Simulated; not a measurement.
# Te4Au4I4, PBE: a self-consistent calculation at fixed positions

Program: an electronic-structure code (development build), plane waves with its own PAW datasets. The cell is a slab in vacuum. It was generated, and needn't be a real material.

## Input

Lengths are in Å, energies in eV and positions fractional. Keys for the starting density, mixing and convergence are left out.

```yaml
crystal:
  lattice:
    - [10.188195, 0.0, 0.0]
    - [-1.234873, -7.157928, 0.0]
    - [0.0, 0.0, 21.13113996]
  atoms:
    - { symbol: Te, position: [0.101684, 0.015753, 0.39496155] }
    - { symbol: Te, position: [0.210906, 0.668731, 0.5987757] }
    - { symbol: Te, position: [0.820785, 0.020944, 0.43075584] }
    - { symbol: Te, position: [0.228536, 0.543335, 0.44682042] }
    - { symbol: Au, position: [0.000255, 0.288472, 0.45341056] }
    - { symbol: Au, position: [0.326881, 0.383508, 0.55568576] }
    - { symbol: Au, position: [0.442782, 0.9355, 0.60503845] }
    - { symbol: Au, position: [0.140653, 0.828296, 0.49881762] }
    - { symbol: I, position: [0.843803, 0.490585, 0.50798618] }
    - { symbol: I, position: [0.409982, 0.166563, 0.47375048] }
    - { symbol: I, position: [0.597417, 0.748729, 0.54944453] }
    - { symbol: I, position: [0.005208, 0.03068, 0.58586516] }
kpoints:
  mp_grid: { grid: [2, 3, 1], shift: [0.0, 0.0, 0.0] }
magnetization:
  spin_polarized: false
scf:
  occupations: { method: fermi_dirac }
hamiltonian:
  pseudopotentials: { kind: paw }
  xc: pbe
basis:
  ecutwfc: 420
efield:
  axis: 3
  dipole_correction: true
```

## Result

- Free energy: -110566.4935 eV per cell, -9213.8745 eV per atom (its zero depends on the PAW datasets)
- Energy extrapolated to zero smearing: -110566.3827 eV per cell
- Valence electrons: 208
- k-points at the start of the run: 4
- Spin: not polarised

Electrons near each atom are the smooth valence density's integral over a sphere (radii in Å: Te 1.40, Au 1.40, I 1.40). The spheres may overlap, only waves up to 11 Å⁻¹ are summed, and the values aren't ionic charges.

| Atom | Electrons |
|---|---|
| Te 1 | 14.03 |
| Te 2 | 14.05 |
| Te 3 | 14.03 |
| Te 4 | 14.03 |
| Au 5 | 17.99 |
| Au 6 | 17.78 |
| Au 7 | 17.74 |
| Au 8 | 17.92 |
| I 9 | 15.07 |
| I 10 | 15.09 |
| I 11 | 15.08 |
| I 12 | 15.02 |

Long-wave Fourier components of the smooth valence density, as its integral over the cell times exp(-iG·r), in electrons:

| h k l | d, Å | Re | Im |
|---|---|---|---|
| 0 0 1 | 21.131 | -188 | 12.0 |
| 0 0 2 | 10.566 | 134 | -17.8 |
| 1 0 0 | 10.040 | 26.8 | -47.6 |
| 1 0 1 | 9.068 | -16.0 | 21.0 |
| 1 0 -1 | 9.068 | -32.7 | 61.1 |
| 1 0 2 | 7.278 | 5.00 | 8.79 |
| 1 0 -2 | 7.278 | 30.9 | -57.3 |
| 0 1 0 | 7.158 | 21.9 | 4.95 |
| 0 0 3 | 7.044 | -68.5 | 14.6 |
| 0 1 1 | 6.779 | -32.7 | -4.68 |
| 0 1 -1 | 6.779 | 2.80 | -0.68 |
| 1 -1 0 | 6.362 | 0.90 | 17.6 |
| 1 -1 1 | 6.092 | -2.38 | -23.3 |
| 1 -1 -1 | 6.092 | 0.40 | -5.46 |

This state isn't known to be the ground state.
